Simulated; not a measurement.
# Mn8Dy4, a composed functional: a self-consistent calculation at fixed positions

Program: an electronic-structure code (development build), plane waves with its own PAW datasets. The cell is a known structure type with other elements put in, then strained and with its atoms displaced. It was generated, and needn't be a real material.

## Input

Lengths are in Å, energies in eV and positions fractional. Keys for the starting density, mixing and convergence are left out.

```yaml
crystal:
  lattice:
    - [5.220229, 0.063013, 0.091786]
    - [-2.555543, 4.583952, 0.00206]
    - [0.15, 0.090491, 8.457057]
  atoms:
    - { symbol: Mn, position: [0.982254, 0.99079, 0.007821] }
    - { symbol: Mn, position: [0.006846, 0.003572, 0.504202] }
    - { symbol: Dy, position: [0.321901, 0.661845, 0.065195] }
    - { symbol: Dy, position: [0.648464, 0.324, 0.550333] }
    - { symbol: Dy, position: [0.319427, 0.665728, 0.438652] }
    - { symbol: Dy, position: [0.659738, 0.313866, 0.939767] }
    - { symbol: Mn, position: [0.819002, 0.66077, 0.248062] }
    - { symbol: Mn, position: [0.164017, 0.814282, 0.750331] }
    - { symbol: Mn, position: [0.328315, 0.177368, 0.251624] }
    - { symbol: Mn, position: [0.178382, 0.338482, 0.742288] }
    - { symbol: Mn, position: [0.832315, 0.162913, 0.252648] }
    - { symbol: Mn, position: [0.66028, 0.832752, 0.744975] }
kpoints:
  mp_grid: { grid: [4, 4, 2], shift: [0.0, 0.0, 0.0] }
magnetization:
  spin_polarized: false
scf:
  occupations: { method: fermi_dirac, width: 0.0844 }
  lower_state_search: standard
hamiltonian:
  pseudopotentials: { kind: paw }
  xc: { exchange: r2scan, correlation: pbe }
basis:
  ecutwfc: 500
```

## Result

- Free energy: -73666.6880 eV per cell, -6138.8907 eV per atom (its zero depends on the PAW datasets)
- Energy extrapolated to zero smearing: -73666.2349 eV per cell
- Valence electrons: 200
- k-points at the start of the run: 20
- Spin: not polarised

Electrons near each atom are the smooth valence density's integral over a sphere (radii in Å: Mn 1.40, Dy 1.40). The spheres may overlap, only waves up to 11 Å⁻¹ are summed, and the values aren't ionic charges.

| Atom | Electrons |
|---|---|
| Mn 1 | 14.54 |
| Mn 2 | 14.59 |
| Dy 3 | 17.94 |
| Dy 4 | 17.95 |
| Dy 5 | 17.96 |
| Dy 6 | 17.92 |
| Mn 7 | 14.57 |
| Mn 8 | 14.54 |
| Mn 9 | 14.58 |
| Mn 10 | 14.53 |
| Mn 11 | 14.61 |
| Mn 12 | 14.53 |

Long-wave Fourier components of the smooth valence density, as its integral over the cell times exp(-iG·r), in electrons:

| h k l | d, Å | Re | Im |
|---|---|---|---|
| 0 0 1 | 8.452 | -1.91 | -2.09 |
| 0 1 0 | 4.614 | 5.55 | -0.74 |
| 1 0 0 | 4.587 | 4.37 | -1.91 |
| 1 -1 0 | 4.497 | 4.97 | 1.43 |
| 0 0 2 | 4.226 | -4.18 | -2.48 |
| 1 0 1 | 4.103 | 3.82 | 1.29 |
| 0 1 1 | 4.085 | -2.41 | 1.87 |
| 0 1 -1 | 4.015 | 3.64 | 0.52 |
| 1 -1 1 | 4.003 | -3.41 | -0.58 |
| 1 0 -1 | 3.964 | -2.25 | 4.01 |
| 1 -1 -1 | 3.937 | 0.70 | 3.12 |
| 1 0 2 | 3.173 | -8.81 | -0.78 |
| 0 1 2 | 3.148 | -2.80 | -3.07 |
| 1 -1 2 | 3.111 | -7.72 | -7.41 |

This state isn't known to be the ground state.
